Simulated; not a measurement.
# SeBr2, PBE: a self-consistent calculation at fixed positions

Program: an electronic-structure code (development build), plane waves with its own PAW datasets. The system is an isolated atom, molecule or cluster in a periodic box.

## Input

Lengths are in Å, energies in eV and positions fractional. Keys for the starting density, mixing and convergence are left out.

```yaml
crystal:
  lattice:
    - [13.331832, 0.0, 0.0]
    - [0.0, 13.331832, 0.0]
    - [0.0, 0.0, 13.331832]
  atoms:
    - { symbol: Se, position: [0.5, 0.5, 0.5] }
    - { symbol: Br, position: [0.634024008, 0.5, 0.592976545] }
    - { symbol: Br, position: [0.365975992, 0.5, 0.592976545] }
kpoints:
  mp_grid: { grid: [1, 1, 1], shift: [0.0, 0.0, 0.0] }
magnetization:
  spin_polarized: false
scf:
  occupations: { method: fermi_dirac }
  lower_state_search: "off"
hamiltonian:
  pseudopotentials: { kind: paw }
  xc: pbe
basis:
  ecutwfc: 420
```

## Result

- Free energy: -11034.9350 eV per cell, -3678.3117 eV per atom (its zero depends on the PAW datasets)
- Energy extrapolated to zero smearing: -11034.9349 eV per cell
- Valence electrons: 30
- k-points at the start of the run: 1
- Spin: not polarised

Electrons near each atom are the smooth valence density's integral over a sphere (radii in Å: Se 1.40, Br 1.40). The spheres may overlap, only waves up to 11 Å⁻¹ are summed, and the values aren't ionic charges.

| Atom | Electrons |
|---|---|
| Se 1 | 15.25 |
| Br 2 | 6.18 |
| Br 3 | 6.18 |

Long-wave Fourier components of the smooth valence density, as its integral over the cell times exp(-iG·r), in electrons:

| h k l | d, Å | Re | Im |
|---|---|---|---|
| 0 0 1 | 13.332 | -26.8 | 7.39 |
| 0 1 0 | 13.332 | -28.9 | 0.00 |
| 1 0 0 | 13.332 | -24.5 | 0.00 |
| 0 1 1 | 9.427 | 25.8 | -7.03 |
| 0 1 -1 | 9.427 | 25.8 | 7.03 |
| 1 0 1 | 9.427 | 22.3 | -4.74 |
| 1 0 -1 | 9.427 | 22.3 | 4.74 |
| 1 1 0 | 9.427 | 23.7 | 0.00 |
| 1 -1 0 | 9.427 | 23.7 | 0.00 |
| 1 1 1 | 7.697 | -21.6 | 4.52 |
| 1 1 -1 | 7.697 | -21.6 | -4.52 |
| 1 -1 1 | 7.697 | -21.6 | 4.52 |
| 1 -1 -1 | 7.697 | -21.6 | -4.52 |
| 0 0 2 | 6.666 | 19.2 | -10.7 |

This state isn't known to be the ground state.
